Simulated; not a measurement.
# CdGeAu, PBE: a self-consistent calculation at fixed positions

Program: an electronic-structure code (development build), plane waves with its own PAW datasets. The cell is a known structure type with other elements put in, then strained and with its atoms displaced. It was generated, and needn't be a real material.

## Input

Lengths are in Å, energies in eV and positions fractional. Keys for the starting density, mixing and convergence are left out.

```yaml
crystal:
  lattice:
    - [-0.024214, 3.02234, 3.025898]
    - [2.957006, -0.008202, 3.009886]
    - [2.978286, 3.027608, -0.029482]
  atoms:
    - { symbol: Cd, position: [0.515252, 0.498922, 0.496375] }
    - { symbol: Ge, position: [0.006673, 0.980603, 0.010831] }
    - { symbol: Au, position: [0.249186, 0.245671, 0.245646] }
kpoints:
  mp_grid: { grid: [5, 5, 5], shift: [0.0, 0.0, 0.0] }
magnetization:
  spin_polarized: false
scf:
  occupations: { method: fermi_dirac }
  lower_state_search: "off"
hamiltonian:
  pseudopotentials: { kind: paw }
  xc: pbe
basis:
  ecutwfc: 420
```

## Result

- Free energy: -25698.2481 eV per cell, -8566.0827 eV per atom (its zero depends on the PAW datasets)
- Energy extrapolated to zero smearing: -25698.2375 eV per cell
- Valence electrons: 53
- k-points at the start of the run: 63
- Spin: not polarised

Electrons near each atom are the smooth valence density's integral over a sphere (radii in Å: Cd 1.40, Ge 1.40, Au 1.40). The spheres may overlap, only waves up to 11 Å⁻¹ are summed, and the values aren't ionic charges.

| Atom | Electrons |
|---|---|
| Cd 1 | 19.04 |
| Ge 2 | 13.06 |
| Au 3 | 18.28 |

Long-wave Fourier components of the smooth valence density, as its integral over the cell times exp(-iG·r), in electrons:

| h k l | d, Å | Re | Im |
|---|---|---|---|
| 0 0 1 | 3.501 | -3.95 | -14.2 |
| 1 0 0 | 3.493 | -4.16 | -12.2 |
| 0 1 0 | 3.468 | -3.99 | -11.9 |
| 1 1 1 | 3.456 | -5.01 | 14.1 |
| 1 1 0 | 3.032 | 11.4 | -0.82 |
| 1 0 1 | 3.029 | 11.4 | -2.44 |
| 0 1 1 | 2.979 | 11.4 | 0.28 |
| 0 1 -1 | 2.148 | 25.4 | 1.28 |
| 1 0 -1 | 2.142 | 25.4 | -1.16 |
| 2 1 1 | 2.138 | 25.3 | -1.34 |
| 1 -1 0 | 2.125 | 25.1 | -2.42 |
| 1 1 2 | 2.123 | 25.2 | -0.19 |
| 1 2 1 | 2.109 | 24.9 | 1.08 |
| 1 1 -1 | 1.835 | -1.45 | -4.02 |

This state isn't known to be the ground state.
